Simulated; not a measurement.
# Lu4Si4Al2, r2SCAN: a self-consistent calculation at fixed positions

Program: an electronic-structure code (development build), plane waves with its own PAW datasets. The cell is strained, with displaced atoms. It was generated, and needn't be a real material.

## Input

Lengths are in Å, energies in eV and positions fractional. Keys for the starting density, mixing and convergence are left out.

```yaml
crystal:
  lattice:
    - [-0.090517, 6.054802, 4.144617]
    - [4.190288, -3.00921, 1.951365]
    - [4.139853, 2.904455, -1.993522]
  atoms:
    - { symbol: Lu, position: [0.249383, 0.961143, 0.456451] }
    - { symbol: Lu, position: [0.747572, 0.451944, 0.967289] }
    - { symbol: Lu, position: [0.246235, 0.544735, 0.036067] }
    - { symbol: Lu, position: [0.747608, 0.042424, 0.539455] }
    - { symbol: Si, position: [0.38986, 0.099592, 0.899488] }
    - { symbol: Si, position: [0.897418, 0.607316, 0.395064] }
    - { symbol: Si, position: [0.100172, 0.381807, 0.609356] }
    - { symbol: Si, position: [0.599883, 0.895064, 0.1057] }
    - { symbol: Al, position: [0.998138, 0.987288, 0.002656] }
    - { symbol: Al, position: [0.508412, 0.511548, 0.495091] }
kpoints:
  mp_grid: { grid: [3, 4, 4], shift: [0.0, 0.5, 0.0] }
magnetization:
  spin_polarized: false
scf:
  occupations: { method: fermi_dirac }
  lower_state_search: "off"
hamiltonian:
  pseudopotentials: { kind: paw }
  xc: r2scan
basis:
  ecutwfc: 500
```

## Result

- Free energy: -62618.8401 eV per cell, -6261.8840 eV per atom (its zero depends on the PAW datasets)
- Energy extrapolated to zero smearing: -62618.7729 eV per cell
- Valence electrons: 122
- k-points at the start of the run: 24
- Spin: not polarised

Electrons near each atom are the smooth valence density's integral over a sphere (radii in Å: Lu 1.40, Si 1.40, Al 1.40). The spheres may overlap, only waves up to 11 Å⁻¹ are summed, and the values aren't ionic charges.

| Atom | Electrons |
|---|---|
| Lu 1 | 22.88 |
| Lu 2 | 22.88 |
| Lu 3 | 22.88 |
| Lu 4 | 22.88 |
| Si 5 | 3.44 |
| Si 6 | 3.46 |
| Si 7 | 3.41 |
| Si 8 | 3.46 |
| Al 9 | 2.09 |
| Al 10 | 2.06 |

Long-wave Fourier components of the smooth valence density, as its integral over the cell times exp(-iG·r), in electrons:

| h k l | d, Å | Re | Im |
|---|---|---|---|
| 1 0 0 | 6.807 | 0.03 | 0.02 |
| 0 1 0 | 5.185 | 0.65 | -0.69 |
| 0 0 1 | 5.156 | 0.54 | -1.08 |
| 1 -1 0 | 4.914 | -22.5 | -0.41 |
| 1 0 1 | 4.803 | -18.9 | -0.37 |
| 0 1 1 | 4.164 | -59.1 | 0.06 |
| 1 0 -1 | 3.651 | 13.3 | -0.10 |
| 1 1 0 | 3.624 | 15.2 | -0.05 |
| 1 -1 -1 | 3.587 | 0.30 | -0.38 |
| 1 -1 1 | 3.529 | -3.21 | -0.07 |
| 1 1 1 | 3.518 | -0.11 | 0.29 |
| 2 0 0 | 3.403 | -70.3 | -2.14 |
| 2 -1 0 | 3.356 | -0.29 | -0.16 |
| 0 1 -1 | 3.298 | -69.4 | 0.16 |

This state isn't known to be the ground state.
